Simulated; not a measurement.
# Ce4Pd4Pb2, a composed functional: a self-consistent calculation at fixed positions

Program: an electronic-structure code (development build), plane waves with its own PAW datasets. The cell is a known structure type with other elements put in, at an estimated volume. It was generated, and needn't be a real material.

## Input

Lengths are in Å, energies in eV and positions fractional. Keys for the starting density, mixing and convergence are left out.

```yaml
crystal:
  lattice:
    - [7.867911, 0.0, 0.0]
    - [0.0, 7.867911, 0.0]
    - [0.0, 0.0, 3.74427]
  atoms:
    - { symbol: Ce, position: [0.1744, 0.6744, 0.5] }
    - { symbol: Ce, position: [0.3256, 0.1744, 0.5] }
    - { symbol: Ce, position: [0.8256, 0.3256, 0.5] }
    - { symbol: Ce, position: [0.6744, 0.8256, 0.5] }
    - { symbol: Pd, position: [0.3763, 0.8763, 0.0] }
    - { symbol: Pd, position: [0.1237, 0.3763, 0.0] }
    - { symbol: Pd, position: [0.6237, 0.1237, 0.0] }
    - { symbol: Pd, position: [0.8763, 0.6237, 0.0] }
    - { symbol: Pb, position: [0.0, 0.0, 0.0] }
    - { symbol: Pb, position: [0.5, 0.5, 0.0] }
kpoints:
  mp_grid: { grid: [3, 3, 5], shift: [0.5, 0.5, 0.0] }
magnetization:
  spin_polarized: false
scf:
  occupations: { method: fermi_dirac }
  lower_state_search: "off"
hamiltonian:
  pseudopotentials: { kind: paw }
  xc: { exchange: { b88: 0.88, pbe: 0.12 }, correlation: pbesol }
basis:
  ecutwfc: 420
```

## Result

- Free energy: -78353.7371 eV per cell, -7835.3737 eV per atom (its zero depends on the PAW datasets)
- Energy extrapolated to zero smearing: -78353.3503 eV per cell
- Valence electrons: 148
- k-points at the start of the run: 9
- Spin: not polarised

Electrons near each atom are the smooth valence density's integral over a sphere (radii in Å: Ce 1.40, Pd 1.40, Pb 1.40). The spheres may overlap, only waves up to 11 Å⁻¹ are summed, and the values aren't ionic charges.

| Atom | Electrons |
|---|---|
| Ce 1 | 9.40 |
| Ce 2 | 9.40 |
| Ce 3 | 9.40 |
| Ce 4 | 9.40 |
| Pd 5 | 17.42 |
| Pd 6 | 17.42 |
| Pd 7 | 17.42 |
| Pd 8 | 17.42 |
| Pb 9 | 12.14 |
| Pb 10 | 12.14 |

Long-wave Fourier components of the smooth valence density, as its integral over the cell times exp(-iG·r), in electrons:

| h k l | d, Å | Re | Im |
|---|---|---|---|
| 1 1 0 | 5.564 | -16.6 | 0.00 |
| 1 -1 0 | 5.564 | -16.6 | 0.00 |
| 0 2 0 | 3.934 | 4.51 | 0.00 |
| 2 0 0 | 3.934 | 4.51 | 0.00 |
| 0 0 1 | 3.744 | 47.5 | 0.00 |
| 1 2 0 | 3.519 | 19.8 | 0.00 |
| 1 -2 0 | 3.519 | -19.8 | 0.00 |
| 2 1 0 | 3.519 | -19.8 | 0.00 |
| 2 -1 0 | 3.519 | 19.8 | 0.00 |
| 1 1 1 | 3.106 | -4.76 | 0.00 |
| 1 1 -1 | 3.106 | -4.76 | 0.00 |
| 1 -1 1 | 3.106 | -4.76 | 0.00 |
| 1 -1 -1 | 3.106 | -4.76 | 0.00 |
| 2 2 0 | 2.782 | 19.2 | 0.00 |

This state isn't known to be the ground state.
